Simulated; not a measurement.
# Cu2Se4Ga2, r2SCAN +U: a self-consistent calculation at fixed positions

Program: an electronic-structure code (development build), plane waves with its own PAW datasets. The cell is a known structure type with other elements put in, then strained and with its atoms displaced. It was generated, and needn't be a real material.

## Input

Lengths are in Å, energies in eV and positions fractional. Keys for the starting density, mixing and convergence are left out.

```yaml
crystal:
  lattice:
    - [-0.071853, 5.632545, -0.032862]
    - [5.715518, -0.071853, 0.063447]
    - [2.758798, 2.812994, -5.754789]
  atoms:
    - { symbol: Cu, position: [0.006352, 0.998545, 0.995494] }
    - { symbol: Cu, position: [0.750052, 0.244201, 0.505984] }
    - { symbol: Se, position: [0.397873, 0.390242, 0.718428] }
    - { symbol: Se, position: [0.623174, 0.138152, 0.223676] }
    - { symbol: Se, position: [0.882988, 0.861006, 0.751504] }
    - { symbol: Se, position: [0.125081, 0.598576, 0.269222] }
    - { symbol: Ga, position: [0.482559, 0.495083, 0.017132] }
    - { symbol: Ga, position: [0.267115, 0.752572, 0.511826] }
kpoints:
  mp_grid: { grid: [4, 4, 3], shift: [0.5, 0.5, 0.5] }
magnetization:
  spin_polarized: false
scf:
  occupations: { method: fermi_dirac }
  lower_state_search: "off"
hamiltonian:
  pseudopotentials: { kind: paw }
  xc: r2scan
  hubbard:
    projectors: all-electron-ortho-atomic
    sites: [{ species: Cu, l: d, u_eff: 1.93 }]
basis:
  ecutwfc: 500
```

## Result

- Free energy: -42759.2486 eV per cell, -5344.9061 eV per atom (its zero depends on the PAW datasets)
- Energy extrapolated to zero smearing: -42759.2485 eV per cell
- Valence electrons: 128
- k-points at the start of the run: 24
- Spin: not polarised

Electrons near each atom are the smooth valence density's integral over a sphere (radii in Å: Cu 1.40, Se 1.40, Ga 1.40). The spheres may overlap, only waves up to 11 Å⁻¹ are summed, and the values aren't ionic charges.

| Atom | Electrons |
|---|---|
| Cu 1 | 18.37 |
| Cu 2 | 18.50 |
| Se 3 | 15.15 |
| Se 4 | 15.14 |
| Se 5 | 15.12 |
| Se 6 | 15.15 |
| Ga 7 | 12.05 |
| Ga 8 | 12.05 |

Eigenvalues of the Hubbard occupation matrices (for one spin):

- Cu 1 3d: 0.98 0.99 0.99 0.99 0.99
- Cu 2 3d: 0.98 0.98 0.99 0.99 0.99

Long-wave Fourier components of the smooth valence density, as its integral over the cell times exp(-iG·r), in electrons:

| h k l | d, Å | Re | Im |
|---|---|---|---|
| 0 0 1 | 5.769 | -2.07 | 0.79 |
| 0 1 0 | 5.165 | 2.76 | -6.99 |
| 1 0 1 | 5.083 | 5.56 | -2.52 |
| 0 1 1 | 5.076 | 5.74 | 7.53 |
| 1 0 0 | 5.038 | 4.04 | 5.12 |
| 1 -1 0 | 4.062 | 0.11 | 0.10 |
| 1 1 1 | 3.961 | 0.16 | 4.26 |
| 1 -1 1 | 3.358 | 49.7 | 42.2 |
| 1 -1 -1 | 3.285 | 43.3 | -45.2 |
| 1 1 0 | 3.276 | 50.2 | 45.7 |
| 1 1 2 | 3.254 | 52.7 | -48.6 |
| 0 1 -1 | 3.223 | 13.0 | 2.83 |
| 1 0 2 | 3.192 | 6.15 | 14.4 |
| 1 0 -1 | 3.160 | 7.47 | -4.68 |

This state isn't known to be the ground state.
